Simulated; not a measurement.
# Se4Pt2Ni, PBE with spin-orbit coupling: a self-consistent calculation at fixed positions

Program: an electronic-structure code (development build), plane waves with its own PAW datasets. The cell is a known structure type with other elements put in, then strained and with its atoms displaced. It was generated, and needn't be a real material.

## Input

Lengths are in Å, energies in eV and positions fractional. Keys for the starting density, mixing and convergence are left out.

```yaml
crystal:
  lattice:
    - [-0.022905, 3.73839, -0.027906]
    - [6.298471, -1.907855, 0.004933]
    - [3.054181, 0.023545, -5.715653]
  atoms:
    - { symbol: Se, position: [0.081673, 0.198554, 0.590833] }
    - { symbol: Se, position: [0.842437, 0.780873, 0.479387] }
    - { symbol: Se, position: [0.609717, 0.237712, 0.021823] }
    - { symbol: Se, position: [0.32911, 0.727052, 0.934318] }
    - { symbol: Pt, position: [0.759102, 0.432133, 0.248254] }
    - { symbol: Pt, position: [0.325127, 0.575232, 0.733675] }
    - { symbol: Ni, position: [0.923359, 0.046849, 0.0265], spin: 2, spin_axis: [0.47129, 0.00363, -0.88197] }
kpoints:
  mp_grid: { grid: [5, 3, 3], shift: [0.0, 0.0, 0.5] }
magnetization:
  noncollinear: true
  spin_orbit: true
scf:
  occupations: { method: fermi_dirac, width: 0.1032 }
hamiltonian:
  pseudopotentials: { kind: paw_fr }
  xc: pbe
basis:
  ecutwfc: 420
```

## Result

- Free energy: -52828.2131 eV per cell, -7546.8876 eV per atom (its zero depends on the PAW datasets)
- Energy extrapolated to zero smearing: -52828.1309 eV per cell
- Valence electrons: 118
- k-points at the start of the run: 45
- Spin: spinor wavefunctions, with every site's spin moment under 0.01 μB

Electrons near each atom are the smooth valence density's integral over a sphere (radii in Å: Se 1.40, Pt 1.40, Ni 1.38). The spheres may overlap, only waves up to 11 Å⁻¹ are summed, and the values aren't ionic charges.

| Atom | Electrons |
|---|---|
| Se 1 | 14.89 |
| Se 2 | 15.27 |
| Se 3 | 15.70 |
| Se 4 | 15.93 |
| Pt 5 | 16.94 |
| Pt 6 | 17.77 |
| Ni 7 | 18.07 |

Long-wave Fourier components of the smooth valence density, as its integral over the cell times exp(-iG·r), in electrons:

| h k l | d, Å | Re | Im |
|---|---|---|---|
| 0 0 1 | 5.711 | 15.8 | 6.67 |
| 0 1 0 | 5.540 | -5.63 | -3.82 |
| 0 1 1 | 5.475 | -3.04 | -10.1 |
| 1 -1 0 | 3.561 | 6.70 | 13.7 |
| 1 0 0 | 3.523 | 10.0 | 9.34 |
| 0 1 -1 | 3.277 | 18.0 | -6.59 |
| 1 0 1 | 3.246 | 16.8 | -3.47 |
| 0 1 2 | 3.236 | 12.3 | -7.47 |
| 1 -1 -1 | 3.228 | 4.70 | 0.16 |
| 0 2 1 | 3.143 | 29.3 | -18.8 |
| 0 0 2 | 2.855 | 23.8 | -8.70 |
| 1 -1 1 | 2.851 | -47.4 | 8.15 |
| 1 0 -1 | 2.800 | -42.1 | 4.87 |
| 1 -2 -1 | 2.779 | 18.0 | 17.9 |

This state isn't known to be the ground state.
